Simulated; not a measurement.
# O4Ag2In2, PBE: a self-consistent calculation at fixed positions

Program: an electronic-structure code (development build), plane waves with its own PAW datasets. The cell is a known structure type with other elements put in, at an estimated volume. It was generated, and needn't be a real material.

## Input

Lengths are in Å, energies in eV and positions fractional. Keys for the starting density, mixing and convergence are left out.

```yaml
crystal:
  lattice:
    - [1.674759, 2.900765, 0.0]
    - [-1.674759, 2.900765, 0.0]
    - [0.0, 0.0, 12.579751]
  atoms:
    - { symbol: O, position: [0.3333, 0.3334, 0.0841] }
    - { symbol: O, position: [0.6666, 0.6667, 0.5841] }
    - { symbol: O, position: [0.3333, 0.3334, 0.4159] }
    - { symbol: O, position: [0.6667, 0.6667, 0.9159] }
    - { symbol: Ag, position: [0.3333, 0.3334, 0.25] }
    - { symbol: Ag, position: [0.6666, 0.6667, 0.75] }
    - { symbol: In, position: [0.0, 0.0, 0.0] }
    - { symbol: In, position: [0.0, 0.0, 0.5] }
kpoints:
  mp_grid: { grid: [6, 6, 2], shift: [0.0, 0.0, 0.0] }
magnetization:
  spin_polarized: false
scf:
  occupations: { method: fermi_dirac }
  lower_state_search: "off"
hamiltonian:
  pseudopotentials: { kind: paw }
  xc: pbe
basis:
  ecutwfc: 420
```

## Result

- Free energy: -28644.9185 eV per cell, -3580.6148 eV per atom (its zero depends on the PAW datasets)
- Energy extrapolated to zero smearing: -28644.9134 eV per cell
- Valence electrons: 88
- k-points at the start of the run: 40
- Spin: not polarised

Electrons near each atom are the smooth valence density's integral over a sphere (radii in Å: O 0.95, Ag 1.40, In 1.40). The spheres may overlap, only waves up to 11 Å⁻¹ are summed, and the values aren't ionic charges.

| Atom | Electrons |
|---|---|
| O 1 | 5.66 |
| O 2 | 5.66 |
| O 3 | 5.66 |
| O 4 | 5.66 |
| Ag 5 | 18.07 |
| Ag 6 | 18.07 |
| In 7 | 11.57 |
| In 8 | 11.57 |

Long-wave Fourier components of the smooth valence density, as the integral over the cell of the density times exp(-iG·r), in electrons:

| h k l | d, Å | Re | Im |
|---|---|---|---|
| 0 0 2 | 6.290 | -0.85 | 0.00 |
| 0 0 4 | 3.145 | 32.3 | 0.00 |
| 0 1 0 | 2.901 | -6.48 | 0.01 |
| 1 0 0 | 2.901 | -6.48 | -0.01 |
| 1 1 0 | 2.901 | -6.47 | 0.00 |
| 0 1 1 | 2.827 | -28.4 | 0.01 |
| 0 1 -1 | 2.827 | 28.4 | -0.01 |
| 1 0 1 | 2.827 | -28.4 | -0.01 |
| 1 0 -1 | 2.827 | 28.4 | 0.01 |
| 1 1 1 | 2.827 | 28.4 | 0.00 |
| 1 1 -1 | 2.827 | -28.4 | 0.00 |
| 0 1 2 | 2.634 | 20.7 | 0.00 |
| 0 1 -2 | 2.634 | 20.7 | 0.00 |
| 1 0 2 | 2.634 | 20.7 | 0.00 |

This state isn't known to be the ground state.
